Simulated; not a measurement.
# Ba2PrWO6, a composed functional: a self-consistent calculation at fixed positions

Program: an electronic-structure code (development build), plane waves with its own PAW datasets. The cell is a known structure type with other elements put in, at an estimated volume. It was generated, and needn't be a real material.

## Input

Lengths are in Å, energies in eV and positions fractional. Keys for the starting density, mixing and convergence are left out.

```yaml
crystal:
  lattice:
    - [0.0, 6.018302, 0.0]
    - [6.018302, 0.0, 0.0]
    - [3.009151, 3.009151, -4.257989]
  atoms:
    - { symbol: Ba, position: [0.75, 0.25, 0.5] }
    - { symbol: Ba, position: [0.25, 0.75, 0.5] }
    - { symbol: Pr, position: [0.0, 0.0, 0.0] }
    - { symbol: W, position: [0.5, 0.5, 0.0] }
    - { symbol: O, position: [0.2733, 0.2733, 0.4534] }
    - { symbol: O, position: [0.7267, 0.7267, 0.5466] }
    - { symbol: O, position: [0.2793, 0.26188, 0.0] }
    - { symbol: O, position: [0.26188, 0.7207, 0.0] }
    - { symbol: O, position: [0.7207, 0.73812, 0.0] }
    - { symbol: O, position: [0.73812, 0.2793, 0.0] }
kpoints:
  mp_grid: { grid: [4, 4, 4], shift: [0.0, 0.0, 0.0] }
magnetization:
  spin_polarized: false
scf:
  occupations: { method: fermi_dirac, width: 0.0247 }
  lower_state_search: standard
hamiltonian:
  pseudopotentials: { kind: paw }
  xc: { exchange: r2scan, correlation: pbe }
total_charge: -1
basis:
  ecutwfc: 500
```

## Result

- Free energy: -32682.2931 eV per cell, -3268.2293 eV per atom (its zero depends on the PAW datasets)
- Energy extrapolated to zero smearing: -32682.2801 eV per cell
- Valence electrons: 84
- k-points at the start of the run: 14
- Spin: not polarised

Electrons near each atom are the smooth valence density's integral over a sphere (radii in Å: Ba 1.40, Pr 1.40, W 1.40, O 0.95). The spheres may overlap, only waves up to 11 Å⁻¹ are summed, and the values aren't ionic charges.

| Atom | Electrons |
|---|---|
| Ba 1 | 7.40 |
| Ba 2 | 7.40 |
| Pr 3 | 10.76 |
| W 4 | 13.54 |
| O 5 | 5.81 |
| O 6 | 5.81 |
| O 7 | 5.80 |
| O 8 | 5.80 |
| O 9 | 5.80 |
| O 10 | 5.80 |

Long-wave Fourier components of the smooth valence density, as its integral over the cell times exp(-iG·r), in electrons:

| h k l | d, Å | Re | Im |
|---|---|---|---|
| 0 1 0 | 4.915 | -5.82 | 0.00 |
| 1 0 0 | 4.915 | -5.82 | 0.00 |
| 0 1 1 | 4.915 | -5.82 | 0.00 |
| 1 0 1 | 4.915 | -5.82 | 0.00 |
| 0 0 1 | 4.258 | 18.1 | 0.00 |
| 1 1 1 | 4.256 | 17.9 | 0.00 |
| 1 -1 0 | 4.256 | 17.9 | 0.00 |
| 1 1 0 | 3.010 | 11.3 | 0.00 |
| 1 1 2 | 3.010 | 11.3 | 0.00 |
| 1 -1 1 | 3.010 | 11.3 | 0.00 |
| 1 -1 -1 | 3.010 | 11.3 | 0.00 |
| 0 2 1 | 3.009 | 11.3 | 0.00 |
| 2 0 1 | 3.009 | 11.3 | 0.00 |
| 0 1 2 | 2.567 | -0.21 | 0.00 |

This state isn't known to be the ground state.
